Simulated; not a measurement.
# Ta4O18Sr2Ba6, r2SCAN: a self-consistent calculation at fixed positions

Program: an electronic-structure code (development build), plane waves with its own PAW datasets. The cell is strained, with displaced atoms. It was generated, and needn't be a real material.

## Input

Lengths are in Å, energies in eV and positions fractional. Keys for the starting density, mixing and convergence are left out.

```yaml
crystal:
  lattice:
    - [9.119428, 5.286842, 0.050538]
    - [-2.897915, 5.041074, 0.169236]
    - [-0.07451, 0.20232, 7.434488]
  atoms:
    - { symbol: Ta, position: [0.167982, 0.494628, 0.161809] }
    - { symbol: Ta, position: [0.666062, 0.996578, 0.165575] }
    - { symbol: Ta, position: [0.336398, 0.00175, 0.838124] }
    - { symbol: Ta, position: [0.83697, 0.50082, 0.828875] }
    - { symbol: O, position: [0.090255, 0.738168, 0.331212] }
    - { symbol: O, position: [0.588125, 0.247768, 0.336567] }
    - { symbol: O, position: [0.084043, 0.251819, 0.34453] }
    - { symbol: O, position: [0.579086, 0.752236, 0.332886] }
    - { symbol: O, position: [0.331762, 0.491974, 0.335312] }
    - { symbol: O, position: [0.834698, 0.994482, 0.341741] }
    - { symbol: O, position: [0.421369, 0.762415, 0.663219] }
    - { symbol: O, position: [0.915065, 0.253597, 0.672402] }
    - { symbol: O, position: [0.170459, 0.000222, 0.663452] }
    - { symbol: O, position: [0.671489, 0.500956, 0.663697] }
    - { symbol: O, position: [0.419943, 0.237606, 0.664562] }
    - { symbol: O, position: [0.916713, 0.749351, 0.668593] }
    - { symbol: Sr, position: [0.000115, 0.993472, 0.50005] }
    - { symbol: Sr, position: [0.500244, 0.513927, 0.494539] }
    - { symbol: Ba, position: [0.002557, 0.996697, 0.991343] }
    - { symbol: Ba, position: [0.501482, 0.501974, 0.99976] }
    - { symbol: O, position: [0.245321, 0.743484, 0.999173] }
    - { symbol: O, position: [0.755513, 0.248069, 0.99786] }
    - { symbol: O, position: [0.00204, 0.492704, 0.997654] }
    - { symbol: O, position: [0.503489, 0.995193, 0.997245] }
    - { symbol: O, position: [0.246174, 0.250323, 0.002151] }
    - { symbol: O, position: [0.752482, 0.753975, 0.999294] }
    - { symbol: Ba, position: [0.165422, 0.507684, 0.664597] }
    - { symbol: Ba, position: [0.666854, 0.998225, 0.667266] }
    - { symbol: Ba, position: [0.337895, 0.999565, 0.33911] }
    - { symbol: Ba, position: [0.835705, 0.488782, 0.332587] }
kpoints:
  mp_grid: { grid: [2, 3, 3], shift: [0.0, 0.0, 0.5] }
magnetization:
  spin_polarized: false
scf:
  occupations: { method: gaussian, width: 0.0456 }
  lower_state_search: "off"
hamiltonian:
  pseudopotentials: { kind: paw }
  xc: r2scan
basis:
  ecutwfc: 500
```

## Result

- Free energy: -92948.5655 eV per cell, -3098.2855 eV per atom (its zero depends on the PAW datasets)
- Energy extrapolated to zero smearing: -92948.5655 eV per cell
- Valence electrons: 240
- k-points at the start of the run: 10
- Spin: not polarised

Electrons near each atom are the smooth valence density's integral over a sphere (radii in Å: Ta 1.40, O 0.95, Sr 1.40, Ba 1.40). The spheres may overlap, only waves up to 11 Å⁻¹ are summed, and the values aren't ionic charges.

| Atom | Electrons |
|---|---|
| Ta 1 | 11.26 |
| Ta 2 | 11.13 |
| Ta 3 | 11.14 |
| Ta 4 | 11.27 |
| O 5 | 5.69 |
| O 6 | 5.68 |
| O 7 | 5.73 |
| O 8 | 5.78 |
| O 9 | 5.69 |
| O 10 | 5.68 |
| O 11 | 5.70 |
| O 12 | 5.70 |
| O 13 | 5.67 |
| O 14 | 5.68 |
| O 15 | 5.71 |
| O 16 | 5.77 |
| Sr 17 | 9.00 |
| Sr 18 | 9.01 |
| Ba 19 | 7.35 |
| Ba 20 | 7.34 |
| O 21 | 5.77 |
| O 22 | 5.75 |
| O 23 | 5.71 |
| O 24 | 5.72 |
| O 25 | 5.73 |
| O 26 | 5.71 |
| Ba 27 | 7.34 |
| Ba 28 | 7.35 |
| Ba 29 | 7.34 |
| Ba 30 | 7.34 |

Long-wave Fourier components of the smooth valence density, as its integral over the cell times exp(-iG·r), in electrons:

| h k l | d, Å | Re | Im |
|---|---|---|---|
| 1 0 0 | 10.541 | 0.35 | 0.06 |
| 0 0 1 | 7.425 | 3.94 | 1.00 |
| 1 0 1 | 6.098 | -0.27 | 1.00 |
| 1 0 -1 | 6.043 | 1.62 | -1.50 |
| 0 1 0 | 5.807 | 0.43 | 0.81 |
| 2 0 0 | 5.270 | -3.89 | -0.35 |
| 1 1 0 | 5.093 | -6.64 | -0.65 |
| 1 -1 0 | 5.080 | -6.67 | 1.67 |
| 0 1 1 | 4.708 | -0.86 | 0.90 |
| 0 1 -1 | 4.452 | 0.12 | -1.80 |
| 2 0 1 | 4.317 | -46.7 | 0.26 |
| 1 1 1 | 4.313 | 4.57 | 0.25 |
| 1 -1 -1 | 4.285 | -46.7 | 1.81 |
| 2 0 -1 | 4.278 | 5.00 | -1.34 |

This state isn't known to be the ground state.
